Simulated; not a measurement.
# GaTmRh3, a composed functional: a self-consistent calculation at fixed positions

Program: an electronic-structure code (development build), plane waves with its own PAW datasets. The cell is a known structure type with other elements put in, at an estimated volume. It was generated, and needn't be a real material.

## Input

Lengths are in Å, energies in eV and positions fractional. Keys for the starting density, mixing and convergence are left out.

```yaml
crystal:
  lattice:
    - [4.38789443, 0.0, 0.0]
    - [0.0, 4.38789443, 0.0]
    - [0.0, 0.0, 4.38789443]
  atoms:
    - { symbol: Ga, position: [0.5, 0.5, 0.5] }
    - { symbol: Tm, position: [0.0, 0.0, 0.0], spin: 2.0 }
    - { symbol: Rh, position: [0.0, 0.5, 0.5], spin: -1.0 }
    - { symbol: Rh, position: [0.5, 0.0, 0.5], spin: 1.0 }
    - { symbol: Rh, position: [0.5, 0.5, 0.0], spin: -1.0 }
kpoints:
  mp_grid: { grid: [3, 3, 3], shift: [0, 0, 0] }
magnetization:
  spin_polarized: true
scf:
  occupations: { method: fermi_dirac }
hamiltonian:
  pseudopotentials: { kind: paw }
  xc: { preset: r2scan0, exx: 0.219 }
basis:
  ecutwfc: 500
```

## Result

The hybrid ran on the mesh above. Its free energy and density were then corrected to a 4×4×4 mesh, by adding the change that an r2SCAN run showed between the two meshes.

- Free energy: -35951.0585 eV per cell, -7190.2117 eV per atom (its zero depends on the PAW datasets)
- Valence electrons: 87
- Spin: collinear
- Total spin moment of the cell: about 1.2 μB

Electrons near each atom are the smooth valence density's integral over a sphere (radii in Å: Ga 1.40, Tm 1.40, Rh 1.40). The spheres may overlap, only waves up to 11 Å⁻¹ are summed, and the values aren't ionic charges. The spin moments are the program's own, from other spheres that don't overlap.

| Atom | Electrons | Spin moment, μB |
|---|---|---|
| Ga 1 | 14.05 | 0.02 |
| Tm 2 | 20.56 | 2.10 |
| Rh 3 | 16.56 | -0.42 |
| Rh 4 | 16.57 | -0.41 |
| Rh 5 | 16.57 | -0.42 |

Long-wave Fourier components of the smooth valence density, as its integral over the cell times exp(-iG·r), in electrons:

| h k l | d, Å | Re | Im |
|---|---|---|---|
| 0 0 1 | 4.388 | -5.82 | 0.00 |
| 0 1 0 | 4.388 | -5.81 | 0.00 |
| 1 0 0 | 4.388 | -5.81 | 0.00 |
| 0 1 1 | 3.103 | 14.0 | 0.00 |
| 0 1 -1 | 3.103 | 14.0 | 0.00 |
| 1 0 1 | 3.103 | 14.0 | 0.00 |
| 1 0 -1 | 3.103 | 14.0 | 0.00 |
| 1 1 0 | 3.103 | 14.0 | 0.00 |
| 1 -1 0 | 3.103 | 14.0 | 0.00 |
| 1 1 1 | 2.533 | 33.0 | 0.00 |
| 1 1 -1 | 2.533 | 33.0 | 0.00 |
| 1 -1 1 | 2.533 | 33.0 | 0.00 |
| 1 -1 -1 | 2.533 | 33.0 | 0.00 |
| 0 0 2 | 2.194 | 42.8 | 0.00 |

This state isn't known to be the ground state. A hybrid can settle in a wrong state on a partly filled d or f shell, so these values are doubtful.
